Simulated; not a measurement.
# Ge2H2, PBE: a self-consistent calculation at fixed positions

Program: an electronic-structure code (development build), plane waves with its own PAW datasets. The cell is a known structure type with other elements put in, at an estimated volume. It was generated, and needn't be a real material.

## Input

Lengths are in Å, energies in eV and positions fractional. Keys for the starting density, mixing and convergence are left out.

```yaml
crystal:
  lattice:
    - [4.021757, 0.0, 0.0]
    - [-2.010879, 3.482947, 0.0]
    - [0.0, 0.0, 5.670363]
  atoms:
    - { symbol: Ge, position: [0.3333, 0.6667, 0.075] }
    - { symbol: Ge, position: [0.6667, 0.3333, 0.925] }
    - { symbol: H, position: [0.3333, 0.6667, 0.337963] }
    - { symbol: H, position: [0.6667, 0.3333, 0.662037] }
kpoints:
  mp_grid: { grid: [5, 5, 3], shift: [0.0, 0.0, 0.5] }
magnetization:
  spin_polarized: false
scf:
  occupations: { method: fermi_dirac }
  lower_state_search: "off"
hamiltonian:
  pseudopotentials: { kind: paw }
  xc: pbe
basis:
  ecutwfc: 420
```

## Result

- Free energy: -8621.1739 eV per cell, -2155.2935 eV per atom (its zero depends on the PAW datasets)
- Energy extrapolated to zero smearing: -8621.1737 eV per cell
- Valence electrons: 30
- k-points at the start of the run: 24
- Spin: not polarised

Electrons near each atom are the smooth valence density's integral over a sphere (radii in Å: Ge 1.40, H 0.66). The spheres may overlap, only waves up to 11 Å⁻¹ are summed, and the values aren't ionic charges.

| Atom | Electrons |
|---|---|
| Ge 1 | 13.23 |
| Ge 2 | 13.23 |
| H 3 | 0.70 |
| H 4 | 0.70 |

Long-wave Fourier components of the smooth valence density, as the integral over the cell of the density times exp(-iG·r), in electrons:

| h k l | d, Å | Re | Im |
|---|---|---|---|
| 0 0 1 | 5.670 | 21.1 | 0.00 |
| 0 1 0 | 3.483 | -11.2 | 0.00 |
| 1 0 0 | 3.483 | -11.2 | 0.00 |
| 1 -1 0 | 3.483 | -11.2 | 0.00 |
| 0 1 1 | 2.968 | 0.32 | 0.00 |
| 0 1 -1 | 2.968 | -16.8 | 0.00 |
| 1 0 1 | 2.968 | -16.8 | 0.00 |
| 1 0 -1 | 2.968 | 0.32 | 0.00 |
| 1 -1 1 | 2.968 | 0.31 | 0.00 |
| 1 -1 -1 | 2.968 | -16.8 | 0.00 |
| 0 0 2 | 2.835 | 10.5 | 0.00 |
| 0 1 2 | 2.199 | 5.85 | 0.00 |
| 0 1 -2 | 2.199 | -14.6 | 0.00 |
| 1 0 2 | 2.199 | -14.6 | 0.00 |

This state isn't known to be the ground state.
